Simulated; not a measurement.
# Zn8La4, a composed functional: a self-consistent calculation at fixed positions

Program: an electronic-structure code (development build), plane waves with its own PAW datasets. The cell is strained, with displaced atoms. It was generated, and needn't be a real material.

## Input

Lengths are in Å, energies in eV and positions fractional. Keys for the starting density, mixing and convergence are left out.

```yaml
crystal:
  lattice:
    - [-2.205806, 3.71467, 3.76298]
    - [6.800022, 3.67164, 3.91548]
    - [2.170775, 3.69221, -3.762052]
  atoms:
    - { symbol: Zn, position: [0.13505, 0.089694, 0.864739] }
    - { symbol: Zn, position: [0.644724, 0.567517, 0.913923] }
    - { symbol: Zn, position: [0.504326, 0.086897, 0.281959] }
    - { symbol: Zn, position: [0.037364, 0.580381, 0.266723] }
    - { symbol: Zn, position: [0.374421, 0.43744, 0.123957] }
    - { symbol: Zn, position: [0.860066, 0.903369, 0.104943] }
    - { symbol: Zn, position: [0.955251, 0.422673, 0.720531] }
    - { symbol: Zn, position: [0.449008, 0.924763, 0.705318] }
    - { symbol: La, position: [0.51736, 0.268109, 0.695281] }
    - { symbol: La, position: [0.007521, 0.762227, 0.73571] }
    - { symbol: La, position: [0.014358, 0.214477, 0.271216] }
    - { symbol: La, position: [0.495578, 0.720681, 0.256859] }
kpoints:
  mp_grid: { grid: [4, 3, 4], shift: [0.5, 0.0, 0.5] }
magnetization:
  spin_polarized: false
scf:
  occupations: { method: fermi_dirac, width: 0.0115 }
  lower_state_search: "off"
hamiltonian:
  pseudopotentials: { kind: paw }
  xc: { exchange: { pbe: 0.68, rpbe: 0.32 }, correlation: pbe }
basis:
  ecutwfc: 420
```

## Result

- Free energy: -51581.7672 eV per cell, -4298.4806 eV per atom (its zero depends on the PAW datasets)
- Energy extrapolated to zero smearing: -51581.7658 eV per cell
- Valence electrons: 140
- k-points at the start of the run: 24
- Spin: not polarised

Electrons near each atom are the smooth valence density's integral over a sphere (radii in Å: Zn 1.40, La 1.40). The spheres may overlap, only waves up to 11 Å⁻¹ are summed, and the values aren't ionic charges.

| Atom | Electrons |
|---|---|
| Zn 1 | 11.39 |
| Zn 2 | 11.46 |
| Zn 3 | 11.35 |
| Zn 4 | 11.45 |
| Zn 5 | 11.48 |
| Zn 6 | 11.35 |
| Zn 7 | 11.37 |
| Zn 8 | 11.38 |
| La 9 | 8.28 |
| La 10 | 8.30 |
| La 11 | 8.32 |
| La 12 | 8.30 |

Long-wave Fourier components of the smooth valence density, as its integral over the cell times exp(-iG·r), in electrons:

| h k l | d, Å | Re | Im |
|---|---|---|---|
| 0 1 0 | 7.861 | -2.07 | 0.31 |
| 1 0 0 | 5.338 | -0.36 | -1.97 |
| 1 1 0 | 5.305 | -17.5 | -2.46 |
| 0 0 1 | 5.302 | 19.4 | -1.27 |
| 0 1 1 | 5.294 | -1.64 | 7.61 |
| 1 0 -1 | 4.353 | 3.57 | -0.50 |
| 0 2 0 | 3.931 | 19.0 | -3.52 |
| 1 -1 0 | 3.863 | 2.24 | -5.15 |
| 0 1 -1 | 3.840 | -5.98 | 0.96 |
| 0 2 1 | 3.830 | -2.86 | -0.69 |
| 1 2 0 | 3.825 | -7.99 | -1.70 |
| 1 -1 -1 | 3.817 | 13.5 | 5.02 |
| 1 1 -1 | 3.799 | -15.3 | -1.24 |
| 1 1 1 | 3.703 | 37.5 | 0.54 |

This state isn't known to be the ground state.
